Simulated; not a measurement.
# Se6NaBiCs2, a composed functional: a self-consistent calculation at fixed positions

Program: an electronic-structure code (development build), plane waves with its own PAW datasets. The cell is a known structure type with other elements put in, at an estimated volume. It was generated, and needn't be a real material.

## Input

Lengths are in Å, energies in eV and positions fractional. Keys for the starting density, mixing and convergence are left out.

```yaml
crystal:
  lattice:
    - [0.0, 5.178943, 5.178943]
    - [5.178943, 0.0, 5.178943]
    - [5.178943, 5.178943, 0.0]
  atoms:
    - { symbol: Se, position: [0.76, 0.24, 0.24] }
    - { symbol: Se, position: [0.24, 0.76, 0.24] }
    - { symbol: Se, position: [0.24, 0.76, 0.76] }
    - { symbol: Se, position: [0.76, 0.24, 0.76] }
    - { symbol: Se, position: [0.24, 0.24, 0.76] }
    - { symbol: Se, position: [0.76, 0.76, 0.24] }
    - { symbol: Na, position: [0.5, 0.5, 0.5] }
    - { symbol: Bi, position: [0.0, 0.0, 0.0] }
    - { symbol: Cs, position: [0.25, 0.25, 0.25] }
    - { symbol: Cs, position: [0.75, 0.75, 0.75] }
kpoints:
  mp_grid: { grid: [2, 2, 2], shift: [0, 0, 0] }
magnetization:
  spin_polarized: false
scf:
  occupations: { method: fermi_dirac }
hamiltonian:
  pseudopotentials: { kind: paw }
  xc: { preset: r2scan0, exx: 0.236 }
total_charge: -1
basis:
  ecutwfc: 500
```

## Result

The hybrid ran on the mesh above. Its free energy and density were then corrected to a 3×3×3 mesh, by adding the change that an r2SCAN run showed between the two meshes.

- Free energy: -58127.7599 eV per cell, -5812.7760 eV per atom (its zero depends on the PAW datasets)
- Valence electrons: 139
- k-points at the start of the run: 3
- Spin: not polarised

Electrons near each atom are the smooth valence density's integral over a sphere (radii in Å: Se 1.40, Na 1.40, Bi 1.40, Cs 1.40). The spheres may overlap, only waves up to 11 Å⁻¹ are summed, and the values aren't ionic charges.

| Atom | Electrons |
|---|---|
| Se 1 | 15.07 |
| Se 2 | 15.07 |
| Se 3 | 15.07 |
| Se 4 | 15.07 |
| Se 5 | 15.07 |
| Se 6 | 15.07 |
| Na 7 | 8.55 |
| Bi 8 | 13.27 |
| Cs 9 | 6.70 |
| Cs 10 | 6.70 |

Long-wave Fourier components of the smooth valence density, as its integral over the cell times exp(-iG·r), in electrons:

| h k l | d, Å | Re | Im |
|---|---|---|---|
| 0 0 1 | 5.980 | 9.65 | 0.00 |
| 0 1 0 | 5.980 | 9.65 | 0.00 |
| 1 0 0 | 5.980 | 9.65 | 0.00 |
| 1 1 1 | 5.980 | 9.65 | 0.00 |
| 0 1 1 | 5.179 | 35.4 | 0.00 |
| 1 0 1 | 5.179 | 35.4 | 0.00 |
| 1 1 0 | 5.179 | 35.4 | 0.00 |
| 1 2 1 | 3.662 | 0.62 | 0.00 |
| 2 1 1 | 3.662 | 0.62 | 0.00 |
| 0 1 -1 | 3.662 | 0.62 | 0.00 |
| 1 0 -1 | 3.662 | 0.62 | 0.00 |
| 1 1 2 | 3.662 | 0.62 | 0.00 |
| 1 -1 0 | 3.662 | 0.62 | 0.00 |
| 0 1 2 | 3.123 | 0.04 | 0.00 |

This state isn't known to be the ground state.
